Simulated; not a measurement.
# Cu3NbS4, PBE: a self-consistent calculation at fixed positions

Program: an electronic-structure code (development build), plane waves with its own PAW datasets. The cell is strained, with displaced atoms. It was generated, and needn't be a real material.

## Input

Lengths are in Å, energies in eV and positions fractional. Keys for the starting density, mixing and convergence are left out.

```yaml
crystal:
  lattice:
    - [5.606011, -0.124542, -0.074938]
    - [-0.124542, 5.339085, -0.106301]
    - [-0.074938, -0.106301, 5.53681]
  atoms:
    - { symbol: Cu, position: [0.493866, 0.058167, 0.979249], spin: 1, spin_axis: [-0.406, -0.68113, -0.60928] }
    - { symbol: Cu, position: [0.951117, 0.488861, 0.003564], spin: 1, spin_axis: [0.39408, 0.06388, -0.91685] }
    - { symbol: Cu, position: [0.98638, 0.933917, 0.526151], spin: 1, spin_axis: [-0.83799, 0.15007, -0.52464] }
    - { symbol: Nb, position: [0.009905, 0.946668, 0.985063], spin: 1, spin_axis: [0.80616, -0.3438, 0.48157] }
    - { symbol: S, position: [0.263722, 0.248684, 0.216517] }
    - { symbol: S, position: [0.249717, 0.76284, 0.764771] }
    - { symbol: S, position: [0.754668, 0.706913, 0.220197] }
    - { symbol: S, position: [0.764053, 0.21284, 0.768308] }
kpoints:
  mp_grid: { grid: [3, 4, 3], shift: [0.0, 0.0, 0.5] }
magnetization:
  noncollinear: true
  spin_orbit: false
scf:
  occupations: { method: methfessel_paxton, width: 0.0326 }
hamiltonian:
  pseudopotentials: { kind: paw }
  xc: pbe
basis:
  ecutwfc: 420
```

## Result

- Free energy: -28039.0316 eV per cell, -3504.8789 eV per atom (its zero depends on the PAW datasets)
- Energy extrapolated to zero smearing: -28039.0316 eV per cell
- Valence electrons: 94
- k-points at the start of the run: 36
- Spin: spinor wavefunctions, with every site's spin moment under 0.01 μB

Electrons near each atom are the smooth valence density's integral over a sphere (radii in Å: Cu 1.40, Nb 1.40, S 1.32). The spheres may overlap, only waves up to 11 Å⁻¹ are summed, and the values aren't ionic charges.

| Atom | Electrons |
|---|---|
| Cu 1 | 19.04 |
| Cu 2 | 19.20 |
| Cu 3 | 18.71 |
| Nb 4 | 11.98 |
| S 5 | 5.43 |
| S 6 | 5.73 |
| S 7 | 5.62 |
| S 8 | 5.69 |

Long-wave Fourier components of the smooth valence density, as the integral over the cell of the density times exp(-iG·r), in electrons:

| h k l | d, Å | Re | Im |
|---|---|---|---|
| 1 0 0 | 5.600 | 27.1 | 5.41 |
| 0 0 1 | 5.532 | 30.6 | 5.78 |
| 0 1 0 | 5.332 | 24.6 | 2.88 |
| 1 0 -1 | 3.992 | -7.84 | 0.77 |
| 1 -1 0 | 3.954 | -7.14 | -19.3 |
| 0 1 -1 | 3.918 | -6.72 | -18.1 |
| 1 0 1 | 3.881 | -7.74 | 3.89 |
| 1 1 0 | 3.775 | -7.75 | 8.83 |
| 0 1 1 | 3.764 | -8.40 | -3.00 |
| 1 -1 1 | 3.232 | -35.0 | -17.4 |
| 1 -1 -1 | 3.202 | -34.9 | 2.10 |
| 1 1 -1 | 3.189 | -31.6 | -18.5 |
| 1 1 1 | 3.052 | -36.6 | 5.97 |
| 2 0 0 | 2.800 | 36.5 | 11.8 |

This state isn't known to be the ground state.
